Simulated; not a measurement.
# GaSb, PBE: a self-consistent calculation at fixed positions

Program: an electronic-structure code (development build), plane waves with its own PAW datasets. The cell matches entry 9008847 of the Crystallography Open Database, at 0.990 times its volume per atom.

## Input

Lengths are in Å, energies in eV and positions fractional. Keys for the starting density, mixing and convergence are left out.

```yaml
crystal:
  lattice:
    - [0.0, 3.049109, 3.049109]
    - [3.049109, 0.0, 3.049109]
    - [3.049109, 3.049109, 0.0]
  atoms:
    - { symbol: Ga, position: [0.0, 0.0, 0.0] }
    - { symbol: Sb, position: [0.25, 0.25, 0.25] }
kpoints:
  mp_grid: { grid: [5, 5, 5], shift: [0.0, 0.0, 0.0] }
magnetization:
  spin_polarized: false
scf:
  occupations: { method: fermi_dirac }
  lower_state_search: "off"
hamiltonian:
  pseudopotentials: { kind: paw }
  xc: pbe
basis:
  ecutwfc: 420
```

## Result

- Free energy: -10267.7404 eV per cell, -5133.8702 eV per atom (its zero depends on the PAW datasets)
- Energy extrapolated to zero smearing: -10267.7376 eV per cell
- Valence electrons: 28
- k-points at the start of the run: 10
- Spin: not polarised

Electrons near each atom are the smooth valence density's integral over a sphere (radii in Å: Ga 1.40, Sb 1.40). The spheres may overlap, only waves up to 11 Å⁻¹ are summed, and the values aren't ionic charges.

| Atom | Electrons |
|---|---|
| Ga 1 | 12.06 |
| Sb 2 | 13.27 |

Long-wave Fourier components of the smooth valence density, as its integral over the cell times exp(-iG·r), in electrons:

| h k l | d, Å | Re | Im |
|---|---|---|---|
| 0 1 0 | 3.521 | 9.84 | -10.0 |
| 1 0 0 | 3.521 | 9.84 | -10.0 |
| 0 0 1 | 3.521 | 9.84 | -10.0 |
| 1 1 1 | 3.521 | 9.84 | 10.0 |
| 0 1 1 | 3.049 | 0.14 | 0.00 |
| 1 0 1 | 3.049 | 0.14 | 0.00 |
| 1 1 0 | 3.049 | 0.14 | 0.00 |
| 0 1 -1 | 2.156 | 13.7 | 0.00 |
| 1 0 -1 | 2.156 | 13.7 | 0.00 |
| 1 1 2 | 2.156 | 13.7 | 0.00 |
| 1 2 1 | 2.156 | 13.7 | 0.00 |
| 1 -1 0 | 2.156 | 13.7 | 0.00 |
| 2 1 1 | 2.156 | 13.7 | 0.00 |
| 0 1 2 | 1.839 | 6.41 | 5.20 |

This state isn't known to be the ground state.
